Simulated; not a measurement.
# Li2Co2F8, PBE: a self-consistent calculation at fixed positions

Program: an electronic-structure code (development build), plane waves with its own PAW datasets. The cell is strained, with displaced atoms. It was generated, and needn't be a real material.

## Input

Lengths are in Å, energies in eV and positions fractional. Keys for the starting density, mixing and convergence are left out.

```yaml
crystal:
  lattice:
    - [5.573134, 0.021002, 0.008251]
    - [0.017972, 4.546701, -0.065677]
    - [-2.326093, -0.080163, 5.017141]
  atoms:
    - { symbol: Li, position: [0.493138, 0.53895, 0.964678] }
    - { symbol: Li, position: [0.506764, 0.995, 0.504889] }
    - { symbol: Co, position: [0.014795, 0.974771, 0.010218] }
    - { symbol: Co, position: [0.97597, 0.523622, 0.513758] }
    - { symbol: F, position: [0.839403, 0.811662, 0.672025] }
    - { symbol: F, position: [0.117296, 0.313287, 0.817194] }
    - { symbol: F, position: [0.162133, 0.175845, 0.34196] }
    - { symbol: F, position: [0.877955, 0.698149, 0.195066] }
    - { symbol: F, position: [0.323245, 0.701866, 0.607196] }
    - { symbol: F, position: [0.670818, 0.162522, 0.847377] }
    - { symbol: F, position: [0.681309, 0.308669, 0.368537] }
    - { symbol: F, position: [0.341106, 0.797115, 0.141943] }
kpoints:
  mp_grid: { grid: [4, 4, 4], shift: [0.5, 0.5, 0.5] }
magnetization:
  spin_polarized: false
scf:
  occupations: { method: fermi_dirac }
  lower_state_search: "off"
hamiltonian:
  pseudopotentials: { kind: paw }
  xc: pbe
basis:
  ecutwfc: 420
```

## Result

- Free energy: -17130.9644 eV per cell, -1427.5804 eV per atom (its zero depends on the PAW datasets)
- Energy extrapolated to zero smearing: -17130.8785 eV per cell
- Valence electrons: 96
- k-points at the start of the run: 32
- Spin: not polarised

Electrons near each atom are the smooth valence density's integral over a sphere (radii in Å: Li 1.40, Co 1.39, F 0.96). The spheres may overlap, only waves up to 11 Å⁻¹ are summed, and the values aren't ionic charges.

| Atom | Electrons |
|---|---|
| Li 1 | 3.21 |
| Li 2 | 4.06 |
| Co 3 | 17.30 |
| Co 4 | 17.70 |
| F 5 | 6.73 |
| F 6 | 6.70 |
| F 7 | 6.67 |
| F 8 | 6.72 |
| F 9 | 6.70 |
| F 10 | 6.69 |
| F 11 | 6.71 |
| F 12 | 6.71 |

Long-wave Fourier components of the smooth valence density, as its integral over the cell times exp(-iG·r), in electrons:

| h k l | d, Å | Re | Im |
|---|---|---|---|
| 1 0 0 | 5.060 | 28.6 | 1.21 |
| 0 0 1 | 5.019 | -3.45 | 0.54 |
| 1 0 -1 | 4.676 | 2.81 | -3.38 |
| 0 1 0 | 4.545 | 1.82 | 6.11 |
| 0 1 -1 | 3.418 | 21.7 | 1.71 |
| 1 -1 0 | 3.390 | -3.86 | -4.89 |
| 1 1 0 | 3.373 | 1.49 | 0.48 |
| 0 1 1 | 3.322 | 25.0 | -0.73 |
| 1 1 -1 | 3.296 | 34.3 | 4.57 |
| 1 -1 -1 | 3.224 | 36.0 | 4.46 |
| 1 0 1 | 2.991 | -1.76 | -2.38 |
| 2 0 -1 | 2.774 | 1.80 | -6.37 |
| 1 0 -2 | 2.754 | 17.9 | 0.51 |
| 2 0 0 | 2.530 | 10.6 | 1.92 |

This state isn't known to be the ground state.
